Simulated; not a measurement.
# TlRe, PBE: a self-consistent calculation at fixed positions

Program: an electronic-structure code (development build), plane waves with its own PAW datasets. The system is an isolated atom, molecule or cluster in a periodic box.

## Input

Lengths are in Å, energies in eV and positions fractional. Keys for the starting density, mixing and convergence are left out.

```yaml
crystal:
  lattice:
    - [10.185703, 0.0, 0.0]
    - [0.0, 9.559874, 0.0]
    - [0.0, 0.0, 12.262168]
  atoms:
    - { symbol: Tl, position: [0.568432026, 0.437921917, 0.354888692], spin: 1.34 }
    - { symbol: Re, position: [0.431567974, 0.562078083, 0.645111308], spin: 1.34 }
kpoints:
  mp_grid: { grid: [1, 1, 1], shift: [0.0, 0.0, 0.0] }
magnetization:
  spin_polarized: true
scf:
  occupations: { method: gaussian, width: 0.016 }
hamiltonian:
  pseudopotentials: { kind: paw }
  xc: pbe
basis:
  ecutwfc: 420
```

## Result

- Free energy: -22302.9595 eV per cell, -11151.4797 eV per atom (its zero depends on the PAW datasets)
- Valence electrons: 28
- Spin: collinear
- Total spin moment of the cell: about 4.0 μB

Electrons near each atom are the smooth valence density's integral over a sphere (radii in Å: Tl 1.40, Re 1.40). The spheres may overlap, only waves up to 11 Å⁻¹ are summed, and the values aren't ionic charges. The spin moments are the program's own, from other spheres that don't overlap.

| Atom | Electrons | Spin moment, μB |
|---|---|---|
| Tl 1 | 11.11 | -0.33 |
| Re 2 | 12.99 | 4.44 |

Long-wave Fourier components of the smooth valence density, as its integral over the cell times exp(-iG·r), in electrons:

| h k l | d, Å | Re | Im |
|---|---|---|---|
| 0 0 1 | 12.262 | -16.4 | 1.78 |
| 1 0 0 | 10.186 | -23.8 | -0.90 |
| 0 1 0 | 9.560 | -24.1 | 0.81 |
| 1 0 1 | 7.835 | 22.3 | -0.98 |
| 1 0 -1 | 7.835 | 5.78 | 2.09 |
| 0 1 1 | 7.539 | 6.70 | -2.00 |
| 0 1 -1 | 7.539 | 21.7 | 1.02 |
| 1 1 0 | 6.971 | 24.6 | 0.07 |
| 1 -1 0 | 6.971 | 16.6 | 1.55 |
| 0 0 2 | 6.131 | -5.82 | -1.89 |
| 1 1 1 | 6.060 | -15.2 | 1.41 |
| 1 1 -1 | 6.060 | -13.7 | -1.50 |
| 1 -1 1 | 6.060 | -23.3 | 0.19 |
| 1 -1 -1 | 6.060 | 3.62 | -2.07 |

This state isn't known to be the ground state.
